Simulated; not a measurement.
# B4Ir4Rh2, r2SCAN: a self-consistent calculation at fixed positions

Program: an electronic-structure code (development build), plane waves with its own PAW datasets. The cell is a known structure type with other elements put in, at an estimated volume. It was generated, and needn't be a real material.

## Input

Lengths are in Å, energies in eV and positions fractional. Keys for the starting density, mixing and convergence are left out.

```yaml
crystal:
  lattice:
    - [0.0, 4.36560638, 2.77159606]
    - [0.0, -4.36560638, 2.77159606]
    - [5.05885956, 0.0, -2.77159606]
  atoms:
    - { symbol: B, position: [0.3202, 0.6798, 0.0] }
    - { symbol: B, position: [0.6798, 0.3202, 0.0] }
    - { symbol: B, position: [0.4298, 0.5702, 0.5] }
    - { symbol: B, position: [0.0702, 0.9298, 0.5] }
    - { symbol: Ir, position: [0.371, 0.371, 0.742] }
    - { symbol: Ir, position: [0.629, 0.629, 0.258] }
    - { symbol: Ir, position: [0.379, 0.879, 0.758] }
    - { symbol: Ir, position: [0.121, 0.621, 0.242] }
    - { symbol: Rh, position: [0.0, 0.0, 0.0] }
    - { symbol: Rh, position: [0.75, 0.25, 0.5] }
kpoints:
  mp_grid: { grid: [4, 4, 4], shift: [0.0, 0.0, 0.5] }
magnetization:
  spin_polarized: false
scf:
  occupations: { method: methfessel_paxton, width: 0.0125 }
  lower_state_search: "off"
hamiltonian:
  pseudopotentials: { kind: paw }
  xc: r2scan
basis:
  ecutwfc: 500
```

## Result

- Free energy: -61249.3170 eV per cell, -6124.9317 eV per atom (its zero depends on the PAW datasets)
- Energy extrapolated to zero smearing: -61249.3169 eV per cell
- Valence electrons: 114
- k-points at the start of the run: 15
- Spin: not polarised

Electrons near each atom are the smooth valence density's integral over a sphere (radii in Å: B 1.15, Ir 1.40, Rh 1.40). The spheres may overlap, only waves up to 11 Å⁻¹ are summed, and the values aren't ionic charges.

| Atom | Electrons |
|---|---|
| B 1 | 3.73 |
| B 2 | 3.73 |
| B 3 | 3.73 |
| B 4 | 3.73 |
| Ir 5 | 16.92 |
| Ir 6 | 16.92 |
| Ir 7 | 16.92 |
| Ir 8 | 16.92 |
| Rh 9 | 15.95 |
| Rh 10 | 15.95 |

Long-wave Fourier components of the smooth valence density, as its integral over the cell times exp(-iG·r), in electrons:

| h k l | d, Å | Re | Im |
|---|---|---|---|
| 0 1 0 | 4.247 | -6.08 | 6.08 |
| 0 1 -1 | 4.247 | -6.08 | -6.08 |
| 1 0 0 | 4.247 | -6.08 | -6.08 |
| 1 0 -1 | 4.247 | -6.08 | 6.08 |
| 1 -1 1 | 3.305 | 16.7 | 0.00 |
| 1 -1 -1 | 3.305 | 16.7 | 0.00 |
| 0 1 1 | 2.736 | 22.6 | 22.6 |
| 0 1 -2 | 2.736 | 22.6 | -22.6 |
| 1 0 1 | 2.736 | 22.6 | -22.6 |
| 1 0 -2 | 2.736 | 22.6 | 22.6 |
| 0 0 2 | 2.529 | -10.4 | 0.00 |
| 1 -2 0 | 2.497 | -0.24 | 0.24 |
| 1 -2 1 | 2.497 | -0.24 | -0.24 |
| 2 -1 0 | 2.497 | -0.24 | 0.24 |

This state isn't known to be the ground state.
